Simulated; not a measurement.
# BeTe, a composed functional: a self-consistent calculation at fixed positions

Program: an electronic-structure code (development build), plane waves with its own PAW datasets. The cell is a known structure type with other elements put in, then strained and with its atoms displaced. It was generated, and needn't be a real material.

## Input

Lengths are in Å, energies in eV and positions fractional. Keys for the starting density, mixing and convergence are left out.

```yaml
crystal:
  lattice:
    - [0.003445, 2.70884, 2.706063]
    - [2.703718, 0.004809, 2.7047]
    - [2.700147, 2.703906, 0.008379]
  atoms:
    - { symbol: Be, position: [0.995395, 0.04292, 0.934833] }
    - { symbol: Te, position: [0.250186, 0.286002, 0.220638] }
kpoints:
  mp_grid: { grid: [6, 6, 6], shift: [0.0, 0.5, 0.0] }
magnetization:
  spin_polarized: false
scf:
  occupations: { method: gaussian, width: 0.1746 }
  lower_state_search: "off"
hamiltonian:
  pseudopotentials: { kind: paw }
  xc:
    exchange: { pbe: { weight: 1.0, kappa: 0.497, mu: 0.1953 } }
    correlation: pbe
basis:
  ecutwfc: 420
```

## Result

- Free energy: -7041.9495 eV per cell, -3520.9748 eV per atom (its zero depends on the PAW datasets)
- Energy extrapolated to zero smearing: -7041.9495 eV per cell
- Valence electrons: 18
- k-points at the start of the run: 108
- Spin: not polarised

Electrons near each atom are the smooth valence density's integral over a sphere (radii in Å: Be 1.31, Te 1.40). The spheres may overlap, only waves up to 11 Å⁻¹ are summed, and the values aren't ionic charges.

| Atom | Electrons |
|---|---|
| Be 1 | 2.26 |
| Te 2 | 14.40 |

Long-wave Fourier components of the smooth valence density, as its integral over the cell times exp(-iG·r), in electrons:

| h k l | d, Å | Re | Im |
|---|---|---|---|
| 1 1 1 | 3.126 | 1.08 | 9.85 |
| 1 0 0 | 3.121 | 0.66 | -9.73 |
| 0 1 0 | 3.119 | -1.54 | -9.67 |
| 0 0 1 | 3.113 | 2.40 | -9.31 |
| 1 0 1 | 2.704 | -8.02 | -1.37 |
| 1 1 0 | 2.701 | -7.91 | 1.82 |
| 0 1 1 | 2.700 | -8.11 | 0.42 |
| 2 1 1 | 1.915 | 5.65 | -0.23 |
| 1 2 1 | 1.912 | 5.46 | -1.49 |
| 1 -1 0 | 1.911 | 5.48 | 1.26 |
| 1 1 2 | 1.911 | 5.55 | 0.81 |
| 0 1 -1 | 1.908 | 5.11 | -2.24 |
| 1 0 -1 | 1.907 | 5.47 | -1.03 |
| 2 1 2 | 1.632 | 0.50 | -4.35 |

This state isn't known to be the ground state.
